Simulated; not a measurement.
# Pt3S4Cs2, PBE: a self-consistent calculation at fixed positions

Program: an electronic-structure code (development build), plane waves with its own PAW datasets. The cell is disordered. It was generated, and needn't be a real material.

## Input

Lengths are in Å, energies in eV and positions fractional. Keys for the starting density, mixing and convergence are left out.

```yaml
crystal:
  lattice:
    - [6.429946, 0.484899, -0.380527]
    - [0.019751, 6.427809, 0.709854]
    - [0.587211, 0.588476, 5.779178]
  atoms:
    - { symbol: Pt, position: [0.860547, 0.353094, 0.110901] }
    - { symbol: S, position: [0.187736, 0.53379, 0.40474] }
    - { symbol: S, position: [0.809996, 0.752485, 0.953254] }
    - { symbol: S, position: [0.895471, 0.572008, 0.649431] }
    - { symbol: S, position: [0.910097, 0.891071, 0.376143] }
    - { symbol: Pt, position: [0.187243, 0.149817, 0.368297] }
    - { symbol: Pt, position: [0.590052, 0.696008, 0.33309] }
    - { symbol: Cs, position: [0.623774, 0.191381, 0.64863] }
    - { symbol: Cs, position: [0.30346, 0.679294, 0.86706] }
kpoints:
  mp_grid: { grid: [3, 3, 3], shift: [0.0, 0.5, 0.5] }
magnetization:
  spin_polarized: false
scf:
  occupations: { method: fermi_dirac }
  lower_state_search: "off"
hamiltonian:
  pseudopotentials: { kind: paw }
  xc: pbe
basis:
  ecutwfc: 420
```

## Result

- Free energy: -52516.0385 eV per cell, -5835.1154 eV per atom (its zero depends on the PAW datasets)
- Energy extrapolated to zero smearing: -52515.9410 eV per cell
- Valence electrons: 96
- k-points at the start of the run: 14
- Spin: not polarised

Electrons near each atom are the smooth valence density's integral over a sphere (radii in Å: Pt 1.40, S 1.32, Cs 1.40). The spheres may overlap, only waves up to 11 Å⁻¹ are summed, and the values aren't ionic charges.

| Atom | Electrons |
|---|---|
| Pt 1 | 16.72 |
| S 2 | 5.20 |
| S 3 | 5.24 |
| S 4 | 5.28 |
| S 5 | 5.24 |
| Pt 6 | 16.74 |
| Pt 7 | 16.75 |
| Cs 8 | 6.73 |
| Cs 9 | 6.74 |

Long-wave Fourier components of the smooth valence density, as the integral over the cell of the density times exp(-iG·r), in electrons:

| h k l | d, Å | Re | Im |
|---|---|---|---|
| 1 0 0 | 6.439 | 7.66 | 10.2 |
| 0 1 0 | 6.312 | -11.4 | 0.50 |
| 0 0 1 | 5.706 | -11.3 | -25.9 |
| 0 1 1 | 4.748 | -13.7 | -0.54 |
| 1 1 0 | 4.655 | -7.20 | -25.9 |
| 1 -1 0 | 4.373 | 5.96 | 5.51 |
| 1 0 1 | 4.348 | 7.06 | 7.64 |
| 1 0 -1 | 4.197 | 5.11 | 15.1 |
| 1 1 1 | 3.969 | -18.0 | 4.72 |
| 0 1 -1 | 3.855 | -4.79 | -2.03 |
| 1 -1 -1 | 3.689 | -28.0 | 16.5 |
| 1 1 -1 | 3.329 | 31.9 | -6.45 |
| 1 -1 1 | 3.287 | -11.1 | -14.7 |
| 2 0 0 | 3.220 | -10.1 | -3.52 |

This state isn't known to be the ground state.
